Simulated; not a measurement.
# CaMg2As2, PBE: a self-consistent calculation at fixed positions

Program: an electronic-structure code (development build), plane waves with its own PAW datasets. The cell is a slab in vacuum. It was generated, and needn't be a real material.

## Input

Lengths are in Å, energies in eV and positions fractional. Keys for the starting density, mixing and convergence are left out.

```yaml
crystal:
  lattice:
    - [4.395229, 0.0, 0.0]
    - [-0.009518, 7.370352, 0.0]
    - [0.0, 0.0, 19.33708707]
  atoms:
    - { symbol: Ca, position: [0.428906, 0.997886, 0.56043017] }
    - { symbol: Mg, position: [0.432308, 0.590779, 0.43956983] }
    - { symbol: Mg, position: [0.92028, 0.322815, 0.50799046] }
    - { symbol: As, position: [0.319057, 0.293203, 0.44682483] }
    - { symbol: As, position: [0.951939, 0.770067, 0.51300125] }
kpoints:
  mp_grid: { grid: [4, 3, 1], shift: [0.5, 0.0, 0.0] }
magnetization:
  spin_polarized: false
scf:
  occupations: { method: fermi_dirac }
  lower_state_search: "off"
hamiltonian:
  pseudopotentials: { kind: paw }
  xc: pbe
efield:
  axis: 3
  dipole_correction: true
basis:
  ecutwfc: 420
```

## Result

- Free energy: -15375.9291 eV per cell, -3075.1858 eV per atom (its zero depends on the PAW datasets)
- Energy extrapolated to zero smearing: -15375.9110 eV per cell
- Valence electrons: 60
- k-points at the start of the run: 6
- Spin: not polarised

Electrons near each atom are the smooth valence density's integral over a sphere (radii in Å: Ca 1.40, Mg 1.40, As 1.40). The spheres may overlap, only waves up to 11 Å⁻¹ are summed, and the values aren't ionic charges.

| Atom | Electrons |
|---|---|
| Ca 1 | 8.40 |
| Mg 2 | 8.98 |
| Mg 3 | 9.17 |
| As 4 | 14.27 |
| As 5 | 13.92 |

Long-wave Fourier components of the smooth valence density, as its integral over the cell times exp(-iG·r), in electrons:

| h k l | d, Å | Re | Im |
|---|---|---|---|
| 0 0 1 | 19.337 | -57.0 | -3.26 |
| 0 0 2 | 9.668 | 48.7 | 5.88 |
| 0 1 0 | 7.370 | -5.06 | -2.72 |
| 0 1 1 | 6.887 | 1.37 | 9.27 |
| 0 1 -1 | 6.887 | 8.43 | -4.60 |
| 0 0 3 | 6.446 | -37.1 | -7.35 |
| 0 1 2 | 5.862 | 2.06 | -13.8 |
| 0 1 -2 | 5.862 | -10.9 | 11.3 |
| 0 1 3 | 4.852 | -4.80 | 15.7 |
| 0 1 -3 | 4.852 | 12.2 | -16.0 |
| 0 0 4 | 4.834 | 24.4 | 7.42 |
| 1 0 0 | 4.395 | 0.05 | -10.1 |
| 1 0 1 | 4.286 | -5.44 | 12.3 |
| 1 0 -1 | 4.286 | 3.03 | 5.62 |

This state isn't known to be the ground state.
